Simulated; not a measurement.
# LuS, PBE with spin-orbit coupling: a self-consistent calculation at fixed positions

Program: an electronic-structure code (development build), plane waves with its own PAW datasets. The cell is a known structure type with other elements put in, at an estimated volume. It was generated, and needn't be a real material.

## Input

Lengths are in Å, energies in eV and positions fractional. Keys for the starting density, mixing and convergence are left out.

```yaml
crystal:
  lattice:
    - [0.0, 2.845093, 2.845093]
    - [2.845093, 0.0, 2.845093]
    - [2.845093, 2.845093, 0.0]
  atoms:
    - { symbol: Lu, position: [0.5, 0.5, 0.5] }
    - { symbol: S, position: [0.0, 0.0, 0.0] }
kpoints:
  mp_grid: { grid: [6, 6, 6], shift: [0.0, 0.0, 0.0] }
magnetization:
  noncollinear: true
  spin_orbit: true
scf:
  occupations: { method: fermi_dirac }
hamiltonian:
  pseudopotentials: { kind: paw_fr }
  xc: pbe
basis:
  ecutwfc: 420
```

## Result

- Free energy: -15654.9898 eV per cell, -7827.4949 eV per atom (its zero depends on the PAW datasets)
- Energy extrapolated to zero smearing: -15654.9789 eV per cell
- Valence electrons: 31
- k-points at the start of the run: 16
- Spin: spinor wavefunctions, with every site's spin moment under 0.01 μB

Electrons near each atom are the smooth valence density's integral over a sphere (radii in Å: Lu 1.40, S 1.32). The spheres may overlap, only waves up to 11 Å⁻¹ are summed, and the values aren't ionic charges.

| Atom | Electrons |
|---|---|
| Lu 1 | 22.79 |
| S 2 | 5.37 |

Long-wave Fourier components of the smooth valence density, as its integral over the cell times exp(-iG·r), in electrons:

| h k l | d, Å | Re | Im |
|---|---|---|---|
| 0 0 1 | 3.285 | -15.0 | 0.00 |
| 0 1 0 | 3.285 | -15.0 | 0.00 |
| 1 0 0 | 3.285 | -15.0 | 0.00 |
| 1 1 1 | 3.285 | -15.0 | 0.00 |
| 0 1 1 | 2.845 | 19.0 | 0.00 |
| 1 0 1 | 2.845 | 19.0 | 0.00 |
| 1 1 0 | 2.845 | 19.0 | 0.00 |
| 0 1 -1 | 2.012 | 13.5 | 0.00 |
| 1 0 -1 | 2.012 | 13.5 | 0.00 |
| 1 1 2 | 2.012 | 13.5 | 0.00 |
| 1 -1 0 | 2.012 | 13.5 | 0.00 |
| 1 2 1 | 2.012 | 13.5 | 0.00 |
| 2 1 1 | 2.012 | 13.5 | 0.00 |
| 0 1 2 | 1.716 | -10.3 | 0.00 |

This state isn't known to be the ground state.
